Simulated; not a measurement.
# PbNCa3, HSE06: a self-consistent calculation at fixed positions

Program: an electronic-structure code (development build), plane waves with its own PAW datasets. The cell matches entry 1527233 of the Crystallography Open Database, at 1.009 times its volume per atom.

## Input

Lengths are in Å, energies in eV and positions fractional. Keys for the starting density, mixing and convergence are left out.

```yaml
crystal:
  lattice:
    - [4.969725, 0.0, 0.0]
    - [0.0, 4.969725, 0.0]
    - [0.0, 0.0, 4.969725]
  atoms:
    - { symbol: Pb, position: [0.5, 0.5, 0.5] }
    - { symbol: "N", position: [0.0, 0.0, 0.0] }
    - { symbol: Ca, position: [0.0, 0.5, 0.5] }
    - { symbol: Ca, position: [0.5, 0.0, 0.5] }
    - { symbol: Ca, position: [0.5, 0.5, 0.0] }
kpoints:
  mp_grid: { grid: [2, 2, 2], shift: [0, 0, 0] }
magnetization:
  spin_polarized: false
scf:
  occupations: { method: fermi_dirac }
hamiltonian:
  pseudopotentials: { kind: paw }
  xc: hse06
basis:
  ecutwfc: 420
```

## Result

The hybrid ran on the mesh above. Its free energy and density were then corrected to a 4×4×4 mesh, by adding the change that a PBE run showed between the two meshes.

- Free energy: -17736.8912 eV per cell, -3547.3782 eV per atom (its zero depends on the PAW datasets)
- Valence electrons: 49
- k-points at the start of the run: 4
- Spin: not polarised

Electrons near each atom are the smooth valence density's integral over a sphere (radii in Å: Pb 1.40, N 1.02, Ca 1.40). The spheres may overlap, only waves up to 11 Å⁻¹ are summed, and the values aren't ionic charges.

| Atom | Electrons |
|---|---|
| Pb 1 | 13.06 |
| N 2 | 4.27 |
| Ca 3 | 8.80 |
| Ca 4 | 8.80 |
| Ca 5 | 8.80 |

Long-wave Fourier components of the smooth valence density, as its integral over the cell times exp(-iG·r), in electrons:

| h k l | d, Å | Re | Im |
|---|---|---|---|
| 0 0 1 | 4.970 | -14.2 | 0.00 |
| 0 1 0 | 4.970 | -14.2 | 0.00 |
| 1 0 0 | 4.970 | -14.2 | 0.00 |
| 0 1 1 | 3.514 | 6.55 | 0.00 |
| 0 1 -1 | 3.514 | 6.55 | 0.00 |
| 1 0 1 | 3.514 | 6.55 | 0.00 |
| 1 0 -1 | 3.514 | 6.55 | 0.00 |
| 1 1 0 | 3.514 | 6.55 | 0.00 |
| 1 -1 0 | 3.514 | 6.55 | 0.00 |
| 1 1 1 | 2.869 | 12.3 | 0.00 |
| 1 1 -1 | 2.869 | 12.3 | 0.00 |
| 1 -1 1 | 2.869 | 12.3 | 0.00 |
| 1 -1 -1 | 2.869 | 12.3 | 0.00 |
| 0 0 2 | 2.485 | 22.6 | 0.00 |

This state isn't known to be the ground state.
